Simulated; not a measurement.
# CsHgN3O6, PBE: a self-consistent calculation at fixed positions

Program: an electronic-structure code (development build), plane waves with its own PAW datasets. The cell is a known structure type with other elements put in, then strained and with its atoms displaced. It was generated, and needn't be a real material.

## Input

Lengths are in Å, energies in eV and positions fractional. Keys for the starting density, mixing and convergence are left out.

```yaml
crystal:
  lattice:
    - [5.498408, 0.047874, 0.016193]
    - [0.047874, 5.472502, 0.029605]
    - [0.016193, 0.029605, 5.396086]
  atoms:
    - { symbol: Cs, position: [0.015637, 0.996328, 0.996939] }
    - { symbol: Hg, position: [0.511016, 0.490258, 0.501537] }
    - { symbol: "N", position: [0.981919, 0.51431, 0.483288] }
    - { symbol: "N", position: [0.498524, 0.988788, 0.491795] }
    - { symbol: "N", position: [0.522701, 0.475008, 0.017908] }
    - { symbol: O, position: [0.999766, 0.236064, 0.499188] }
    - { symbol: O, position: [0.98066, 0.745998, 0.533185] }
    - { symbol: O, position: [0.456735, 0.968703, 0.263208] }
    - { symbol: O, position: [0.52033, 0.003797, 0.768225] }
    - { symbol: O, position: [0.248177, 0.510068, 0.028544] }
    - { symbol: O, position: [0.772195, 0.516327, 0.01474] }
kpoints:
  mp_grid: { grid: [4, 4, 4], shift: [0.0, 0.0, 0.0] }
magnetization:
  spin_polarized: false
scf:
  occupations: { method: fermi_dirac }
  lower_state_search: "off"
hamiltonian:
  pseudopotentials: { kind: paw }
  xc: pbe
basis:
  ecutwfc: 420
```

## Result

- Free energy: -24018.3181 eV per cell, -2183.4835 eV per atom (its zero depends on the PAW datasets)
- Energy extrapolated to zero smearing: -24018.1120 eV per cell
- Valence electrons: 80
- k-points at the start of the run: 36
- Spin: not polarised

Electrons near each atom are the smooth valence density's integral over a sphere (radii in Å: Cs 1.40, Hg 1.40, N 1.02, O 0.95). The spheres may overlap, only waves up to 11 Å⁻¹ are summed, and the values aren't ionic charges.

| Atom | Electrons |
|---|---|
| Cs 1 | 6.74 |
| Hg 2 | 18.49 |
| N 3 | 5.13 |
| N 4 | 5.27 |
| N 5 | 4.90 |
| O 6 | 5.43 |
| O 7 | 5.73 |
| O 8 | 5.79 |
| O 9 | 5.43 |
| O 10 | 5.44 |
| O 11 | 5.58 |

Long-wave Fourier components of the smooth valence density, as its integral over the cell times exp(-iG·r), in electrons:

| h k l | d, Å | Re | Im |
|---|---|---|---|
| 1 0 0 | 5.498 | -14.0 | 1.46 |
| 0 1 0 | 5.472 | -14.8 | 0.82 |
| 0 0 1 | 5.396 | -14.8 | -1.21 |
| 1 1 0 | 3.912 | 5.42 | -2.09 |
| 0 1 1 | 3.863 | 5.95 | 2.77 |
| 1 0 1 | 3.862 | 4.21 | -1.03 |
| 1 -1 0 | 3.845 | 6.05 | -3.91 |
| 1 0 -1 | 3.840 | 8.93 | -2.63 |
| 0 1 -1 | 3.821 | 5.65 | -1.39 |
| 1 1 1 | 3.185 | -4.17 | 0.69 |
| 1 1 -1 | 3.150 | 2.25 | 0.92 |
| 1 -1 -1 | 3.136 | -2.11 | 0.01 |
| 1 -1 1 | 3.126 | -1.41 | 1.17 |
| 2 0 0 | 2.749 | 29.5 | 0.90 |

This state isn't known to be the ground state.
